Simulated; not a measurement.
# SBeO4, a composed functional: a self-consistent calculation at fixed positions

Program: an electronic-structure code (development build), plane waves with its own PAW datasets. The cell is a known structure type with other elements put in, at an estimated volume, with no exact symmetry. It was generated, and needn't be a real material.

## Input

Lengths are in Å, energies in eV and positions fractional. Keys for the starting density, mixing and convergence are left out.

```yaml
crystal:
  lattice:
    - [0.11905361, 4.61729367, 0.02713164]
    - [4.48940956, 0.11905361, 0.00055241]
    - [2.30380719, 2.34732567, -3.48712059]
  atoms:
    - { symbol: S, position: [0.015788, 0.98258, 0.976059] }
    - { symbol: Be, position: [0.764683, 0.231807, 0.487789] }
    - { symbol: O, position: [0.330856, 0.945634, 0.796064] }
    - { symbol: O, position: [0.995677, 0.07987, 0.2543] }
    - { symbol: O, position: [0.910245, 0.257401, 0.735413] }
    - { symbol: O, position: [0.753606, 0.638457, 0.246586] }
kpoints:
  mp_grid: { grid: [5, 5, 5], shift: [0.5, 0.0, 0.0] }
magnetization:
  spin_polarized: false
scf:
  occupations: { method: fermi_dirac }
  lower_state_search: "off"
hamiltonian:
  pseudopotentials: { kind: paw }
  xc:
    exchange: { pbe: { weight: 1.0, kappa: 0.8, mu: 0.1287 } }
    correlation: pbe
basis:
  ecutwfc: 420
```

## Result

- Free energy: -3213.6102 eV per cell, -535.6017 eV per atom (its zero depends on the PAW datasets)
- Energy extrapolated to zero smearing: -3213.6102 eV per cell
- Valence electrons: 32
- k-points at the start of the run: 63
- Spin: not polarised

Electrons near each atom are the smooth valence density's integral over a sphere (radii in Å: S 1.32, Be 1.31, O 0.95). The spheres may overlap, only waves up to 11 Å⁻¹ are summed, and the values aren't ionic charges.

| Atom | Electrons |
|---|---|
| S 1 | 10.66 |
| Be 2 | 4.13 |
| O 3 | 6.19 |
| O 4 | 5.95 |
| O 5 | 5.97 |
| O 6 | 6.00 |

Long-wave Fourier components of the smooth valence density, as the integral over the cell of the density times exp(-iG·r), in electrons:

| h k l | d, Å | Re | Im |
|---|---|---|---|
| 1 0 0 | 3.873 | 10.3 | 3.94 |
| 1 0 1 | 3.831 | 8.59 | -5.26 |
| 0 1 1 | 3.777 | 8.76 | 5.65 |
| 0 1 0 | 3.776 | 8.76 | -2.27 |
| 0 0 1 | 3.501 | 3.07 | 0.03 |
| 1 1 1 | 3.303 | 4.76 | 0.45 |
| 1 -1 0 | 3.135 | 3.21 | -0.36 |
| 1 1 0 | 2.412 | 3.30 | -11.2 |
| 1 1 2 | 2.393 | 1.21 | 10.6 |
| 1 -1 -1 | 2.345 | 1.98 | 8.98 |
| 1 -1 1 | 2.326 | -0.36 | -11.8 |
| 2 0 1 | 2.306 | -5.19 | 0.15 |
| 0 2 1 | 2.242 | -6.51 | -1.00 |
| 1 0 -1 | 2.092 | -4.33 | 0.84 |

This state isn't known to be the ground state.
